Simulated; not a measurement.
# AlCu3S3, r2SCAN: a self-consistent calculation at fixed positions

Program: an electronic-structure code (development build), plane waves with its own PAW datasets. The cell is a crystal's, with a point defect. It was generated, and needn't be a real material.

## Input

Lengths are in Å, energies in eV and positions fractional. Keys for the starting density, mixing and convergence are left out.

```yaml
crystal:
  lattice:
    - [5.403177, 0.11724, -0.038485]
    - [0.11724, 5.367788, 0.001007]
    - [-0.038485, 0.001007, 5.397338]
  atoms:
    - { symbol: Al, position: [0.002012, 0.990823, 0.003175] }
    - { symbol: Cu, position: [0.507105, 0.997429, 0.995014] }
    - { symbol: Cu, position: [0.002473, 0.506622, 0.992571] }
    - { symbol: Cu, position: [0.999353, 0.995269, 0.506418] }
    - { symbol: S, position: [0.233632, 0.234283, 0.244011] }
    - { symbol: S, position: [0.243743, 0.761874, 0.759889] }
    - { symbol: S, position: [0.765889, 0.761923, 0.236822] }
kpoints:
  mp_grid: { grid: [4, 4, 4], shift: [0.5, 0.5, 0.0] }
magnetization:
  spin_polarized: false
scf:
  occupations: { method: gaussian, width: 0.1653 }
  lower_state_search: "off"
hamiltonian:
  pseudopotentials: { kind: paw }
  xc: r2scan
basis:
  ecutwfc: 500
```

## Result

- Free energy: -23153.2175 eV per cell, -3307.6025 eV per atom (its zero depends on the PAW datasets)
- Energy extrapolated to zero smearing: -23153.2117 eV per cell
- Valence electrons: 78
- k-points at the start of the run: 32
- Spin: not polarised

Electrons near each atom are the smooth valence density's integral over a sphere (radii in Å: Al 1.40, Cu 1.40, S 1.32). The spheres may overlap, only waves up to 11 Å⁻¹ are summed, and the values aren't ionic charges.

| Atom | Electrons |
|---|---|
| Al 1 | 2.67 |
| Cu 2 | 18.65 |
| Cu 3 | 18.66 |
| Cu 4 | 18.66 |
| S 5 | 5.44 |
| S 6 | 5.51 |
| S 7 | 5.50 |

Long-wave Fourier components of the smooth valence density, as its integral over the cell times exp(-iG·r), in electrons:

| h k l | d, Å | Re | Im |
|---|---|---|---|
| 1 0 0 | 5.399 | 20.1 | -4.20 |
| 0 0 1 | 5.397 | 19.8 | -2.74 |
| 0 1 0 | 5.364 | 20.1 | 6.34 |
| 1 1 0 | 3.891 | -18.5 | 1.74 |
| 1 0 -1 | 3.844 | -18.5 | 0.05 |
| 0 1 1 | 3.806 | -18.5 | 0.94 |
| 0 1 -1 | 3.803 | -11.1 | 0.87 |
| 1 0 1 | 3.790 | -11.2 | 0.62 |
| 1 -1 0 | 3.725 | -11.2 | -0.40 |
| 1 1 -1 | 3.171 | -44.2 | -7.09 |
| 1 1 1 | 3.142 | -44.2 | 8.61 |
| 1 -1 -1 | 3.081 | -43.7 | 9.54 |
| 1 -1 1 | 3.051 | -43.0 | -7.76 |
| 2 0 0 | 2.700 | 35.5 | -1.94 |

This state isn't known to be the ground state.
